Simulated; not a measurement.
# Li2Ta2N2, PBE: a self-consistent calculation at fixed positions

Program: an electronic-structure code (development build), plane waves with its own PAW datasets. The cell is a known structure type with other elements put in, at an estimated volume. It was generated, and needn't be a real material.

## Input

Lengths are in Å, energies in eV and positions fractional. Keys for the starting density, mixing and convergence are left out.

```yaml
crystal:
  lattice:
    - [2.984259, 0.0, 0.0]
    - [0.0, 2.984259, 0.0]
    - [0.0, 0.0, 7.555087]
  atoms:
    - { symbol: Li, position: [0.0, 0.5, 0.9] }
    - { symbol: Li, position: [0.5, 0.0, 0.1] }
    - { symbol: Ta, position: [0.0, 0.5, 0.335] }
    - { symbol: Ta, position: [0.5, 0.0, 0.665] }
    - { symbol: "N", position: [0.0, 0.5, 0.617] }
    - { symbol: "N", position: [0.5, 0.0, 0.383] }
kpoints:
  mp_grid: { grid: [6, 6, 3], shift: [0.5, 0.5, 0.0] }
magnetization:
  spin_polarized: false
scf:
  occupations: { method: fermi_dirac }
  lower_state_search: "off"
hamiltonian:
  pseudopotentials: { kind: paw }
  xc: pbe
total_charge: 1
basis:
  ecutwfc: 420
```

## Result

- Free energy: -21058.9610 eV per cell, -3509.8268 eV per atom (its zero depends on the PAW datasets)
- Energy extrapolated to zero smearing: -21058.9162 eV per cell
- Valence electrons: 41
- k-points at the start of the run: 12
- Spin: not polarised

Electrons near each atom are the smooth valence density's integral over a sphere (radii in Å: Li 1.40, Ta 1.40, N 1.02). The spheres may overlap, only waves up to 11 Å⁻¹ are summed, and the values aren't ionic charges.

| Atom | Electrons |
|---|---|
| Li 1 | 3.05 |
| Li 2 | 3.05 |
| Ta 3 | 11.47 |
| Ta 4 | 11.47 |
| N 5 | 5.09 |
| N 6 | 5.09 |

Long-wave Fourier components of the smooth valence density, as its integral over the cell times exp(-iG·r), in electrons:

| h k l | d, Å | Re | Im |
|---|---|---|---|
| 0 0 1 | 7.555 | -14.2 | 0.00 |
| 0 0 2 | 3.777 | -5.80 | 0.00 |
| 0 1 1 | 2.776 | 0.00 | 3.73 |
| 0 1 -1 | 2.776 | 0.00 | -3.73 |
| 1 0 1 | 2.776 | 0.00 | -3.73 |
| 1 0 -1 | 2.776 | 0.00 | 3.73 |
| 0 0 3 | 2.518 | 12.7 | 0.00 |
| 0 1 2 | 2.342 | 0.00 | -5.98 |
| 0 1 -2 | 2.342 | 0.00 | 5.98 |
| 1 0 2 | 2.342 | 0.00 | 5.98 |
| 1 0 -2 | 2.342 | 0.00 | -5.98 |
| 1 1 0 | 2.110 | -15.2 | 0.00 |
| 1 -1 0 | 2.110 | -15.2 | 0.00 |
| 1 1 1 | 2.032 | 4.43 | 0.00 |

This state isn't known to be the ground state.
